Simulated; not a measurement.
# Ba2YCu3O7, r2SCAN: a self-consistent calculation at fixed positions

Program: an electronic-structure code (development build), plane waves with its own PAW datasets. The cell matches entry 1001452 of the Crystallography Open Database, at 0.975 times its volume per atom.

## Input

Lengths are in Å, energies in eV and positions fractional. Keys for the starting density, mixing and convergence are left out.

```yaml
crystal:
  lattice:
    - [3.78094674, 0.0, 0.0]
    - [0.0, 3.84818032, 0.0]
    - [0.0, 0.0, 11.53313702]
  atoms:
    - { symbol: Ba, position: [0.5, 0.5, 0.1826] }
    - { symbol: Ba, position: [0.5, 0.5, 0.8174] }
    - { symbol: "Y", position: [0.5, 0.5, 0.5] }
    - { symbol: Cu, position: [0.0, 0.0, 0.0] }
    - { symbol: Cu, position: [0.0, 0.0, 0.3542] }
    - { symbol: Cu, position: [0.0, 0.0, 0.6458] }
    - { symbol: O, position: [0.0, 0.0, 0.1595] }
    - { symbol: O, position: [0.0, 0.0, 0.8405] }
    - { symbol: O, position: [0.5, 0.0, 0.3773] }
    - { symbol: O, position: [0.5, 0.0, 0.6227] }
    - { symbol: O, position: [0.0, 0.5, 0.3769] }
    - { symbol: O, position: [0.0, 0.5, 0.6231] }
    - { symbol: O, position: [0.0, 0.5, 0.0] }
kpoints:
  mp_grid: { grid: [5, 5, 2], shift: [0.5, 0.5, 0.5] }
magnetization:
  spin_polarized: false
scf:
  occupations: { method: fermi_dirac, width: 0.0133 }
  lower_state_search: "off"
hamiltonian:
  pseudopotentials: { kind: paw }
  xc: r2scan
basis:
  ecutwfc: 500
```

## Result

- Free energy: -39670.8005 eV per cell, -3051.6000 eV per atom (its zero depends on the PAW datasets)
- Energy extrapolated to zero smearing: -39670.7970 eV per cell
- Valence electrons: 130
- k-points at the start of the run: 9
- Spin: not polarised

Electrons near each atom are the smooth valence density's integral over a sphere (radii in Å: Ba 1.40, Y 1.40, Cu 1.40, O 0.95). The spheres may overlap, only waves up to 11 Å⁻¹ are summed, and the values aren't ionic charges.

| Atom | Electrons |
|---|---|
| Ba 1 | 7.40 |
| Ba 2 | 7.40 |
| Y 3 | 9.00 |
| Cu 4 | 19.48 |
| Cu 5 | 19.27 |
| Cu 6 | 19.27 |
| O 7 | 5.69 |
| O 8 | 5.69 |
| O 9 | 5.74 |
| O 10 | 5.74 |
| O 11 | 5.74 |
| O 12 | 5.74 |
| O 13 | 5.66 |

Long-wave Fourier components of the smooth valence density, as its integral over the cell times exp(-iG·r), in electrons:

| h k l | d, Å | Re | Im |
|---|---|---|---|
| 0 0 1 | 11.533 | -11.4 | 0.00 |
| 0 0 2 | 5.767 | 8.84 | 0.00 |
| 0 1 0 | 3.848 | 35.8 | 0.00 |
| 0 0 3 | 3.844 | 37.4 | 0.00 |
| 1 0 0 | 3.781 | 46.2 | 0.00 |
| 0 1 1 | 3.650 | -0.54 | 0.00 |
| 0 1 -1 | 3.650 | -0.54 | 0.00 |
| 1 0 1 | 3.593 | 9.61 | 0.00 |
| 1 0 -1 | 3.593 | 9.61 | 0.00 |
| 0 1 2 | 3.201 | -2.06 | 0.00 |
| 0 1 -2 | 3.201 | -2.06 | 0.00 |
| 1 0 2 | 3.162 | 7.24 | 0.00 |
| 1 0 -2 | 3.162 | 7.24 | 0.00 |
| 0 0 4 | 2.883 | -25.2 | 0.00 |

This state isn't known to be the ground state.
